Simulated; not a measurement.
# B8Mo2Th2, r2SCAN: a self-consistent calculation at fixed positions

Program: an electronic-structure code (development build), plane waves with its own PAW datasets. The cell is a crystal's, with a point defect. It was generated, and needn't be a real material.

## Input

Lengths are in Å, energies in eV and positions fractional. Keys for the starting density, mixing and convergence are left out.

```yaml
crystal:
  lattice:
    - [3.895902, 5.03189, 0.093789]
    - [3.887953, -5.025732, 0.012956]
    - [-0.053808, -0.031561, -3.869247]
  atoms:
    - { symbol: B, position: [0.375164, 0.375042, 0.425628] }
    - { symbol: B, position: [0.638423, 0.625292, 0.484378] }
    - { symbol: Mo, position: [0.174903, 0.161808, 0.034249] }
    - { symbol: B, position: [0.83031, 0.817675, 0.989241] }
    - { symbol: B, position: [0.071752, 0.891926, 0.491047] }
    - { symbol: Mo, position: [0.908379, 0.096613, 0.509218] }
    - { symbol: B, position: [0.374889, 0.065911, 0.460054] }
    - { symbol: B, position: [0.605523, 0.9238, 0.516725] }
    - { symbol: B, position: [0.080732, 0.409039, 0.490458] }
    - { symbol: B, position: [0.930351, 0.608842, 0.531267] }
    - { symbol: Th, position: [0.308291, 0.695662, 0.011254] }
    - { symbol: Th, position: [0.696836, 0.293711, 0.026271] }
kpoints:
  mp_grid: { grid: [3, 3, 5], shift: [0.0, 0.0, 0.0] }
magnetization:
  spin_polarized: false
scf:
  occupations: { method: cold, width: 0.28 }
  lower_state_search: "off"
hamiltonian:
  pseudopotentials: { kind: paw }
  xc: r2scan
basis:
  ecutwfc: 500
```

## Result

- Free energy: -37672.5768 eV per cell, -3139.3814 eV per atom (its zero depends on the PAW datasets)
- Energy extrapolated to zero smearing: -37672.5810 eV per cell
- Valence electrons: 76
- k-points at the start of the run: 23
- Spin: not polarised

Electrons near each atom are the smooth valence density's integral over a sphere (radii in Å: B 1.15, Mo 1.40, Th 1.40). The spheres may overlap, only waves up to 11 Å⁻¹ are summed, and the values aren't ionic charges.

| Atom | Electrons |
|---|---|
| B 1 | 2.93 |
| B 2 | 2.71 |
| Mo 3 | 13.01 |
| B 4 | 2.30 |
| B 5 | 3.33 |
| Mo 6 | 13.91 |
| B 7 | 2.91 |
| B 8 | 3.09 |
| B 9 | 3.18 |
| B 10 | 2.97 |
| Th 11 | 8.58 |
| Th 12 | 8.68 |

Long-wave Fourier components of the smooth valence density, as its integral over the cell times exp(-iG·r), in electrons:

| h k l | d, Å | Re | Im |
|---|---|---|---|
| 1 0 0 | 6.158 | 10.2 | -3.24 |
| 0 1 0 | 6.151 | 10.7 | -13.1 |
| 1 -1 0 | 5.028 | 6.97 | 7.54 |
| 1 1 0 | 3.891 | 9.67 | -6.48 |
| 0 0 1 | 3.868 | 0.20 | -4.05 |
| 1 0 -1 | 3.323 | -3.20 | -11.0 |
| 0 1 -1 | 3.292 | -1.56 | -2.22 |
| 0 1 1 | 3.257 | -6.78 | -2.22 |
| 1 0 1 | 3.229 | -8.14 | -8.97 |
| 1 -1 -1 | 3.090 | -0.09 | -4.93 |
| 2 -1 0 | 3.080 | 6.16 | -0.12 |
| 2 0 0 | 3.079 | -5.33 | 1.08 |
| 1 -2 0 | 3.077 | 7.09 | 11.1 |
| 0 2 0 | 3.075 | -4.95 | -12.6 |

This state isn't known to be the ground state.
